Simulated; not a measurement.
# SmBi2CoNi, r2SCAN: a self-consistent calculation at fixed positions

Program: an electronic-structure code (development build), plane waves with its own PAW datasets. The cell is a crystal's, with a point defect. It was generated, and needn't be a real material.

## Input

Lengths are in Å, energies in eV and positions fractional. Keys for the starting density, mixing and convergence are left out.

```yaml
crystal:
  lattice:
    - [-0.067489, 4.624052, 0.14344]
    - [4.409992, -0.067489, 0.060604]
    - [2.101072, 2.112176, -5.144242]
  atoms:
    - { symbol: Sm, position: [0.984626, 0.078551, 0.979687] }
    - { symbol: Bi, position: [0.371507, 0.37236, 0.280016] }
    - { symbol: Bi, position: [0.616371, 0.605809, 0.742352] }
    - { symbol: Co, position: [0.726329, 0.219139, 0.505128] }
    - { symbol: Ni, position: [0.251231, 0.707352, 0.519379] }
kpoints:
  mp_grid: { grid: [4, 5, 4], shift: [0.0, 0.5, 0.5] }
magnetization:
  spin_polarized: false
scf:
  occupations: { method: fermi_dirac, width: 0.0185 }
  lower_state_search: standard
hamiltonian:
  pseudopotentials: { kind: paw }
  xc: r2scan
basis:
  ecutwfc: 500
```

## Result

- Free energy: -44051.5128 eV per cell, -8810.3026 eV per atom (its zero depends on the PAW datasets)
- Energy extrapolated to zero smearing: -44051.5095 eV per cell
- Valence electrons: 81
- k-points at the start of the run: 40
- Spin: not polarised

Electrons near each atom are the smooth valence density's integral over a sphere (radii in Å: Sm 1.40, Bi 1.40, Co 1.39, Ni 1.38). The spheres may overlap, only waves up to 11 Å⁻¹ are summed, and the values aren't ionic charges.

| Atom | Electrons |
|---|---|
| Sm 1 | 13.70 |
| Bi 2 | 13.18 |
| Bi 3 | 13.20 |
| Co 4 | 16.81 |
| Ni 5 | 17.86 |

Long-wave Fourier components of the smooth valence density, as its integral over the cell times exp(-iG·r), in electrons:

| h k l | d, Å | Re | Im |
|---|---|---|---|
| 0 0 1 | 5.237 | -21.9 | 4.29 |
| 1 0 0 | 4.326 | -6.31 | -0.63 |
| 1 0 1 | 4.128 | 1.92 | 3.86 |
| 0 1 0 | 4.104 | -6.94 | -5.66 |
| 0 1 1 | 4.021 | -1.68 | -4.96 |
| 1 -1 0 | 3.238 | -2.03 | 9.19 |
| 1 1 1 | 3.139 | -1.23 | -7.77 |
| 1 0 -1 | 2.873 | 20.7 | 2.14 |
| 1 -1 -1 | 2.784 | 30.2 | 1.32 |
| 0 1 -1 | 2.776 | 19.6 | -3.51 |
| 1 1 0 | 2.771 | 32.5 | 4.51 |
| 1 -1 1 | 2.726 | 28.8 | -0.70 |
| 1 0 2 | 2.703 | 15.0 | 0.82 |
| 0 1 2 | 2.700 | 21.0 | -1.61 |

This state isn't known to be the ground state.
